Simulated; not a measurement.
# O8As4Rb4, PBE: a self-consistent calculation at fixed positions

Program: an electronic-structure code (development build), plane waves with its own PAW datasets. The cell is strained, with displaced atoms. It was generated, and needn't be a real material.

## Input

Lengths are in Å, energies in eV and positions fractional. Keys for the starting density, mixing and convergence are left out.

```yaml
crystal:
  lattice:
    - [7.377061, 0.055256, 0.131127]
    - [0.058701, 8.365118, -0.131742]
    - [0.097236, -0.091958, 5.412491]
  atoms:
    - { symbol: O, position: [0.277172, 0.04243, 0.245769] }
    - { symbol: O, position: [0.731939, 0.947074, 0.748306] }
    - { symbol: O, position: [0.263937, 0.462565, 0.750698] }
    - { symbol: O, position: [0.735517, 0.545264, 0.256523] }
    - { symbol: As, position: [0.150837, 0.870764, 0.254593] }
    - { symbol: As, position: [0.851888, 0.136054, 0.754488] }
    - { symbol: As, position: [0.145991, 0.629123, 0.740512] }
    - { symbol: As, position: [0.837847, 0.368707, 0.248915] }
    - { symbol: Rb, position: [0.367248, 0.400775, 0.251873] }
    - { symbol: Rb, position: [0.636681, 0.607583, 0.751948] }
    - { symbol: Rb, position: [0.369881, 0.103718, 0.76073] }
    - { symbol: Rb, position: [0.63835, 0.901054, 0.243907] }
    - { symbol: O, position: [0.289315, 0.754509, 0.007039] }
    - { symbol: O, position: [0.73245, 0.25674, 0.505943] }
    - { symbol: O, position: [0.726611, 0.259116, 0.004097] }
    - { symbol: O, position: [0.270053, 0.75389, 0.511998] }
kpoints:
  mp_grid: { grid: [3, 2, 4], shift: [0.0, 0.5, 0.5] }
magnetization:
  spin_polarized: false
scf:
  occupations: { method: fermi_dirac }
  lower_state_search: "off"
hamiltonian:
  pseudopotentials: { kind: paw }
  xc: pbe
basis:
  ecutwfc: 420
```

## Result

- Free energy: -37036.7932 eV per cell, -2314.7996 eV per atom (its zero depends on the PAW datasets)
- Energy extrapolated to zero smearing: -37036.7932 eV per cell
- Valence electrons: 144
- k-points at the start of the run: 12
- Spin: not polarised

Electrons near each atom are the smooth valence density's integral over a sphere (radii in Å: O 0.95, As 1.40, Rb 1.40). The spheres may overlap, only waves up to 11 Å⁻¹ are summed, and the values aren't ionic charges.

| Atom | Electrons |
|---|---|
| O 1 | 5.71 |
| O 2 | 5.62 |
| O 3 | 5.79 |
| O 4 | 5.78 |
| As 5 | 14.84 |
| As 6 | 14.58 |
| As 7 | 15.08 |
| As 8 | 15.47 |
| Rb 9 | 7.48 |
| Rb 10 | 7.48 |
| Rb 11 | 7.48 |
| Rb 12 | 7.48 |
| O 13 | 5.62 |
| O 14 | 5.70 |
| O 15 | 5.75 |
| O 16 | 5.68 |

Long-wave Fourier components of the smooth valence density, as the integral over the cell of the density times exp(-iG·r), in electrons:

| h k l | d, Å | Re | Im |
|---|---|---|---|
| 0 1 0 | 8.361 | -0.57 | 0.33 |
| 1 0 0 | 7.373 | 5.14 | 1.17 |
| 1 1 0 | 5.573 | 33.9 | -1.46 |
| 1 -1 0 | 5.488 | -34.7 | -1.19 |
| 0 0 1 | 5.408 | -0.06 | 0.16 |
| 0 1 -1 | 4.611 | 1.59 | -0.61 |
| 0 1 1 | 4.474 | 0.68 | -1.75 |
| 1 0 1 | 4.438 | -1.17 | 2.08 |
| 1 0 -1 | 4.287 | -2.12 | -0.54 |
| 0 2 0 | 4.181 | -0.31 | 1.57 |
| 1 -1 1 | 3.949 | -31.9 | 0.41 |
| 1 1 1 | 3.891 | -31.7 | -2.57 |
| 1 1 -1 | 3.871 | 30.1 | -0.01 |
| 1 -1 -1 | 3.762 | 32.6 | 1.07 |

This state isn't known to be the ground state.
